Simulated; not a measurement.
# Re2Br12K4, a composed functional: a self-consistent calculation at fixed positions

Program: an electronic-structure code (development build), plane waves with its own PAW datasets. The cell is strained, with displaced atoms. It was generated, and needn't be a real material.

## Input

Lengths are in Å, energies in eV and positions fractional. Keys for the starting density, mixing and convergence are left out.

```yaml
crystal:
  lattice:
    - [-5.369131, 0.087862, 5.37533]
    - [5.337898, 0.041417, 5.344098]
    - [-0.046445, 10.712363, 0.129278]
  atoms:
    - { symbol: Re, position: [0.037644, 0.988365, 0.007466] }
    - { symbol: Re, position: [0.502368, 0.472305, 0.504713] }
    - { symbol: Br, position: [0.263178, 0.689399, 0.512031] }
    - { symbol: Br, position: [0.707375, 0.226918, 0.986817] }
    - { symbol: Br, position: [0.950972, 0.994984, 0.243043] }
    - { symbol: Br, position: [0.538982, 0.534892, 0.73816] }
    - { symbol: Br, position: [0.26355, 0.746558, 0.986785] }
    - { symbol: Br, position: [0.724827, 0.260982, 0.520051] }
    - { symbol: Br, position: [0.996379, 0.002133, 0.761351] }
    - { symbol: Br, position: [0.512821, 0.505454, 0.248811] }
    - { symbol: Br, position: [0.289287, 0.246342, 0.003448] }
    - { symbol: Br, position: [0.767006, 0.755989, 0.48408] }
    - { symbol: Br, position: [0.290205, 0.254202, 0.485606] }
    - { symbol: Br, position: [0.742586, 0.779007, 0.996616] }
    - { symbol: K, position: [0.989043, 0.513232, 0.242193] }
    - { symbol: K, position: [0.493532, 0.986206, 0.747001] }
    - { symbol: K, position: [0.005226, 0.496723, 0.741402] }
    - { symbol: K, position: [0.512361, 0.034903, 0.269852] }
kpoints:
  mp_grid: { grid: [3, 3, 2], shift: [0.5, 0.5, 0.5] }
magnetization:
  spin_polarized: false
scf:
  occupations: { method: fermi_dirac, width: 0.0103 }
  lower_state_search: "off"
hamiltonian:
  pseudopotentials: { kind: paw }
  xc: { exchange: { rpw86: 0.58, slater: 0.42 }, correlation: vwn5 }
basis:
  ecutwfc: 420
```

## Result

- Free energy: -61361.5300 eV per cell, -3408.9739 eV per atom (its zero depends on the PAW datasets)
- Energy extrapolated to zero smearing: -61361.5245 eV per cell
- Valence electrons: 150
- k-points at the start of the run: 9
- Spin: not polarised

Electrons near each atom are the smooth valence density's integral over a sphere (radii in Å: Re 1.40, Br 1.40, K 1.40). The spheres may overlap, only waves up to 11 Å⁻¹ are summed, and the values aren't ionic charges.

| Atom | Electrons |
|---|---|
| Re 1 | 13.14 |
| Re 2 | 13.59 |
| Br 3 | 6.15 |
| Br 4 | 5.99 |
| Br 5 | 6.04 |
| Br 6 | 6.06 |
| Br 7 | 6.05 |
| Br 8 | 6.22 |
| Br 9 | 6.02 |
| Br 10 | 6.01 |
| Br 11 | 5.99 |
| Br 12 | 6.02 |
| Br 13 | 6.22 |
| Br 14 | 6.02 |
| K 15 | 7.76 |
| K 16 | 7.78 |
| K 17 | 7.77 |
| K 18 | 7.79 |

Long-wave Fourier components of the smooth valence density, as the integral over the cell of the density times exp(-iG·r), in electrons:

| h k l | d, Å | Re | Im |
|---|---|---|---|
| 0 0 1 | 10.710 | -0.76 | 0.95 |
| 1 0 0 | 7.596 | -6.76 | 1.98 |
| 0 1 0 | 7.553 | -0.48 | -0.60 |
| 1 0 1 | 6.265 | 27.3 | -3.92 |
| 0 1 1 | 6.204 | 27.4 | 2.63 |
| 0 1 -1 | 6.141 | 31.4 | 4.02 |
| 1 0 -1 | 6.129 | 23.7 | -2.44 |
| 1 1 0 | 5.359 | 15.8 | 8.16 |
| 0 0 2 | 5.355 | 16.8 | -0.74 |
| 1 -1 0 | 5.353 | 16.5 | -6.78 |
| 1 1 1 | 4.839 | 6.84 | -2.20 |
| 1 -1 1 | 4.805 | -1.85 | -4.13 |
| 1 -1 -1 | 4.772 | 1.93 | 1.76 |
| 1 1 -1 | 4.747 | -4.94 | -6.17 |

This state isn't known to be the ground state.
